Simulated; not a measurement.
# Au7Sn2Rb4, r2SCAN: a self-consistent calculation at fixed positions

Program: an electronic-structure code (development build), plane waves with its own PAW datasets. The cell is a known structure type with other elements put in, at an estimated volume, with no exact symmetry. It was generated, and needn't be a real material.

## Input

Lengths are in Å, energies in eV and positions fractional. Keys for the starting density, mixing and convergence are left out.

```yaml
crystal:
  lattice:
    - [6.82030172, -0.00279653, -0.08282997]
    - [-3.41257222, 5.84322318, 0.08624496]
    - [-3.52888867, 2.02237193, 9.64784874]
  atoms:
    - { symbol: Au, position: [0.766596, 0.184257, 0.764729] }
    - { symbol: Au, position: [0.790203, 0.821879, 0.740318] }
    - { symbol: Au, position: [0.227659, 0.260078, 0.775903] }
    - { symbol: Au, position: [0.188477, 0.749101, 0.246416] }
    - { symbol: Au, position: [0.821738, 0.817714, 0.202855] }
    - { symbol: Au, position: [0.209458, 0.200628, 0.246691] }
    - { symbol: Au, position: [0.989543, 0.98993, 0.992762] }
    - { symbol: Sn, position: [0.462069, 0.573093, 0.334177] }
    - { symbol: Sn, position: [0.551606, 0.442427, 0.629552] }
    - { symbol: Rb, position: [0.202035, 0.861232, 0.53925] }
    - { symbol: Rb, position: [0.858746, 0.196937, 0.429597] }
    - { symbol: Rb, position: [0.277184, 0.623845, 0.951158] }
    - { symbol: Rb, position: [0.661873, 0.325842, 0.06441] }
kpoints:
  mp_grid: { grid: [3, 3, 2], shift: [0.0, 0.0, 0.0] }
magnetization:
  spin_polarized: false
scf:
  occupations: { method: fermi_dirac, width: 0.0446 }
  lower_state_search: "off"
hamiltonian:
  pseudopotentials: { kind: paw }
  xc: r2scan
basis:
  ecutwfc: 500
```

## Result

- Free energy: -117337.6163 eV per cell, -9025.9705 eV per atom (its zero depends on the PAW datasets)
- Energy extrapolated to zero smearing: -117337.6084 eV per cell
- Valence electrons: 197
- k-points at the start of the run: 10
- Spin: not polarised

Electrons near each atom are the smooth valence density's integral over a sphere (radii in Å: Au 1.40, Sn 1.40, Rb 1.40). The spheres may overlap, only waves up to 11 Å⁻¹ are summed, and the values aren't ionic charges.

| Atom | Electrons |
|---|---|
| Au 1 | 17.96 |
| Au 2 | 17.88 |
| Au 3 | 17.86 |
| Au 4 | 18.00 |
| Au 5 | 18.05 |
| Au 6 | 17.98 |
| Au 7 | 17.97 |
| Sn 8 | 12.51 |
| Sn 9 | 12.38 |
| Rb 10 | 7.48 |
| Rb 11 | 7.47 |
| Rb 12 | 7.47 |
| Rb 13 | 7.46 |

Long-wave Fourier components of the smooth valence density, as its integral over the cell times exp(-iG·r), in electrons:

| h k l | d, Å | Re | Im |
|---|---|---|---|
| 0 0 1 | 9.588 | 11.9 | -2.72 |
| 1 -1 -1 | 5.804 | 21.0 | 1.13 |
| 1 0 0 | 5.753 | 21.2 | -0.49 |
| 0 1 0 | 5.707 | 18.0 | -1.34 |
| 1 0 -1 | 5.474 | 51.8 | 8.76 |
| 0 1 1 | 5.441 | 48.2 | 3.47 |
| 1 -1 0 | 5.397 | 54.7 | 7.17 |
| 0 0 2 | 4.794 | -61.4 | -3.12 |
| 1 -1 -2 | 4.623 | -0.59 | -1.86 |
| 1 0 1 | 4.526 | -7.51 | -4.65 |
| 0 1 -1 | 4.500 | -12.5 | -2.37 |
| 1 0 -2 | 4.143 | -16.5 | -1.65 |
| 0 1 2 | 4.131 | 7.23 | -0.09 |
| 1 -1 1 | 4.058 | 0.40 | 3.24 |

This state isn't known to be the ground state.
